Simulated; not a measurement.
# O6F2Be4B2, a composed functional: a self-consistent calculation at fixed positions

Program: an electronic-structure code (development build), plane waves with its own PAW datasets. The cell is strained, with displaced atoms. It was generated, and needn't be a real material.

## Input

Lengths are in Å, energies in eV and positions fractional. Keys for the starting density, mixing and convergence are left out.

```yaml
crystal:
  lattice:
    - [3.867868, 2.21368, -0.036722]
    - [3.899459, -2.268386, -0.007506]
    - [2.629492, 0.036547, -8.589329]
  atoms:
    - { symbol: O, position: [0.065385, 0.93466, 0.227762] }
    - { symbol: O, position: [0.937828, 0.051721, 0.757765] }
    - { symbol: F, position: [0.532388, 0.986199, 0.998939] }
    - { symbol: F, position: [0.962931, 0.554068, 0.496462] }
    - { symbol: Be, position: [0.445626, 0.95101, 0.169936] }
    - { symbol: Be, position: [0.060665, 0.543727, 0.318784] }
    - { symbol: Be, position: [0.533897, 0.057386, 0.829506] }
    - { symbol: Be, position: [0.938091, 0.45485, 0.703926] }
    - { symbol: B, position: [0.713095, 0.268102, 0.260841] }
    - { symbol: B, position: [0.286119, 0.736695, 0.721697] }
    - { symbol: O, position: [0.561571, 0.727222, 0.76262] }
    - { symbol: O, position: [0.232941, 0.419168, 0.744858] }
    - { symbol: O, position: [0.447899, 0.279425, 0.218827] }
    - { symbol: O, position: [0.750925, 0.631555, 0.241324] }
kpoints:
  mp_grid: { grid: [5, 5, 2], shift: [0.0, 0.0, 0.0] }
magnetization:
  spin_polarized: false
scf:
  occupations: { method: fermi_dirac }
  lower_state_search: "off"
hamiltonian:
  pseudopotentials: { kind: paw }
  xc:
    exchange: { pbe: { weight: 1.0, kappa: 1.146, mu: 0.1789 } }
    correlation: { pbe: { weight: 1.0, beta: 0.0459 } }
basis:
  ecutwfc: 420
```

## Result

- Free energy: -5706.7944 eV per cell, -407.6282 eV per atom (its zero depends on the PAW datasets)
- Energy extrapolated to zero smearing: -5706.7944 eV per cell
- Valence electrons: 64
- k-points at the start of the run: 26
- Spin: not polarised

Electrons near each atom are the smooth valence density's integral over a sphere (radii in Å: O 0.95, F 0.96, Be 1.31, B 1.15). The spheres may overlap, only waves up to 11 Å⁻¹ are summed, and the values aren't ionic charges.

| Atom | Electrons |
|---|---|
| O 1 | 5.80 |
| O 2 | 5.82 |
| F 3 | 6.88 |
| F 4 | 6.78 |
| Be 5 | 5.43 |
| Be 6 | 4.67 |
| Be 7 | 4.66 |
| Be 8 | 5.17 |
| B 9 | 4.17 |
| B 10 | 4.41 |
| O 11 | 6.02 |
| O 12 | 5.98 |
| O 13 | 6.01 |
| O 14 | 5.85 |

Long-wave Fourier components of the smooth valence density, as the integral over the cell of the density times exp(-iG·r), in electrons:

| h k l | d, Å | Re | Im |
|---|---|---|---|
| 0 0 1 | 8.574 | 2.65 | 0.03 |
| 0 0 2 | 4.287 | -24.4 | -2.91 |
| 0 1 0 | 3.865 | -0.07 | 4.32 |
| 1 1 1 | 3.846 | 2.54 | 0.64 |
| 1 0 0 | 3.806 | -0.19 | 2.81 |
| 0 1 1 | 3.731 | 11.5 | -2.21 |
| 1 0 1 | 3.712 | -8.59 | 0.53 |
| 1 1 0 | 3.707 | -9.88 | 2.40 |
| 0 1 -1 | 3.347 | 14.6 | -1.24 |
| 1 1 2 | 3.340 | -12.7 | -0.27 |
| 1 0 -1 | 3.284 | -16.7 | -0.47 |
| 1 0 2 | 3.111 | -2.15 | 2.55 |
| 0 1 2 | 3.102 | -0.28 | 0.49 |
| 1 1 -1 | 3.084 | -1.86 | -0.05 |

This state isn't known to be the ground state.
